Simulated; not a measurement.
# HF, r2SCAN: a self-consistent calculation at fixed positions

Program: an electronic-structure code (development build), plane waves with its own PAW datasets. The cell is a known structure type with other elements put in, at an estimated volume. It was generated, and needn't be a real material.

## Input

Lengths are in Å, energies in eV and positions fractional. Keys for the starting density, mixing and convergence are left out.

```yaml
crystal:
  lattice:
    - [-2.170128, 2.203334, 0.0]
    - [2.170128, 0.0, 2.368584]
    - [2.170128, 2.203334, 0.0]
  atoms:
    - { symbol: H, position: [0.0, 0.0, 0.0] }
    - { symbol: F, position: [0.5, 0.0, 0.5] }
kpoints:
  mp_grid: { grid: [7, 7, 7], shift: [0.0, 0.5, 0.0] }
magnetization:
  spin_polarized: false
scf:
  occupations: { method: gaussian, width: 0.0132 }
  lower_state_search: "off"
hamiltonian:
  pseudopotentials: { kind: paw }
  xc: r2scan
basis:
  ecutwfc: 500
```

## Result

- Free energy: -821.7496 eV per cell, -410.8748 eV per atom (its zero depends on the PAW datasets)
- Energy extrapolated to zero smearing: -821.7496 eV per cell
- Valence electrons: 8
- k-points at the start of the run: 64
- Spin: not polarised

Electrons near each atom are the smooth valence density's integral over a sphere (radii in Å: H 0.66, F 0.96). The spheres may overlap, only waves up to 11 Å⁻¹ are summed, and the values aren't ionic charges.

| Atom | Electrons |
|---|---|
| H 1 | 0.19 |
| F 2 | 6.52 |

Long-wave Fourier components of the smooth valence density, as its integral over the cell times exp(-iG·r), in electrons:

| h k l | d, Å | Re | Im |
|---|---|---|---|
| 0 0 1 | 2.589 | -4.74 | 0.00 |
| 0 1 1 | 2.589 | -4.74 | 0.00 |
| 1 0 0 | 2.589 | -4.74 | 0.00 |
| 1 -1 0 | 2.589 | -4.74 | 0.00 |
| 0 1 0 | 2.369 | 4.80 | 0.00 |
| 1 0 1 | 2.203 | 4.49 | 0.00 |
| 1 -1 -1 | 2.170 | 4.42 | 0.00 |
| 1 1 1 | 1.613 | 3.02 | 0.00 |
| 1 -1 1 | 1.613 | 3.02 | 0.00 |
| 1 0 -1 | 1.600 | 2.98 | 0.00 |
| 1 -2 -1 | 1.600 | 2.98 | 0.00 |
| 0 1 2 | 1.546 | 2.82 | 0.00 |
| 2 -1 0 | 1.546 | 2.82 | 0.00 |
| 0 1 -1 | 1.406 | -2.24 | 0.00 |

This state isn't known to be the ground state.
